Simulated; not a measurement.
# OH2, PBE: a self-consistent calculation at fixed positions

Program: an electronic-structure code (development build), plane waves with its own PAW datasets. The system is an isolated atom, molecule or cluster in a periodic box.

## Input

Lengths are in Å, energies in eV and positions fractional. Keys for the starting density, mixing and convergence are left out.

```yaml
crystal:
  lattice:
    - [11.171509, 0.0, 0.0]
    - [0.0, 11.545198, 0.0]
    - [0.0, 0.0, 10.588445]
  atoms:
    - { symbol: O, position: [0.541667075, 0.475843404, 0.483571533] }
    - { symbol: H, position: [0.536986086, 0.556502136, 0.516428467] }
    - { symbol: H, position: [0.458332925, 0.443497864, 0.505077799] }
kpoints:
  mp_grid: { grid: [1, 1, 1], shift: [0.0, 0.0, 0.0] }
magnetization:
  spin_polarized: false
scf:
  occupations: { method: fermi_dirac }
  lower_state_search: "off"
hamiltonian:
  pseudopotentials: { kind: paw }
  xc: pbe
basis:
  ecutwfc: 420
```

## Result

- Free energy: -599.1355 eV per cell, -199.7118 eV per atom (its zero depends on the PAW datasets)
- Energy extrapolated to zero smearing: -599.1355 eV per cell
- Valence electrons: 8
- k-points at the start of the run: 1
- Spin: not polarised

Electrons near each atom are the smooth valence density's integral over a sphere (radii in Å: O 0.95, H 0.66). The spheres may overlap, only waves up to 11 Å⁻¹ are summed, and the values aren't ionic charges.

| Atom | Electrons |
|---|---|
| O 1 | 5.87 |
| H 2 | 0.98 |
| H 3 | 0.91 |

Long-wave Fourier components of the smooth valence density, as its integral over the cell times exp(-iG·r), in electrons:

| h k l | d, Å | Re | Im |
|---|---|---|---|
| 0 1 0 | 11.545 | -7.64 | -0.97 |
| 1 0 0 | 11.171 | -7.52 | 1.64 |
| 0 0 1 | 10.588 | -7.68 | -0.57 |
| 1 1 0 | 8.028 | 7.34 | -0.67 |
| 1 -1 0 | 8.028 | 7.02 | -2.49 |
| 0 1 1 | 7.803 | 7.24 | 1.49 |
| 0 1 -1 | 7.803 | 7.44 | 0.39 |
| 1 0 1 | 7.685 | 7.37 | -1.04 |
| 1 0 -1 | 7.685 | 7.08 | -2.11 |
| 1 1 1 | 6.397 | -7.10 | 0.10 |
| 1 1 -1 | 6.397 | -7.01 | 1.19 |
| 1 -1 1 | 6.397 | -6.98 | 1.90 |
| 1 -1 -1 | 6.397 | -6.52 | 2.88 |
| 0 2 0 | 5.773 | 6.66 | 1.78 |

This state isn't known to be the ground state.
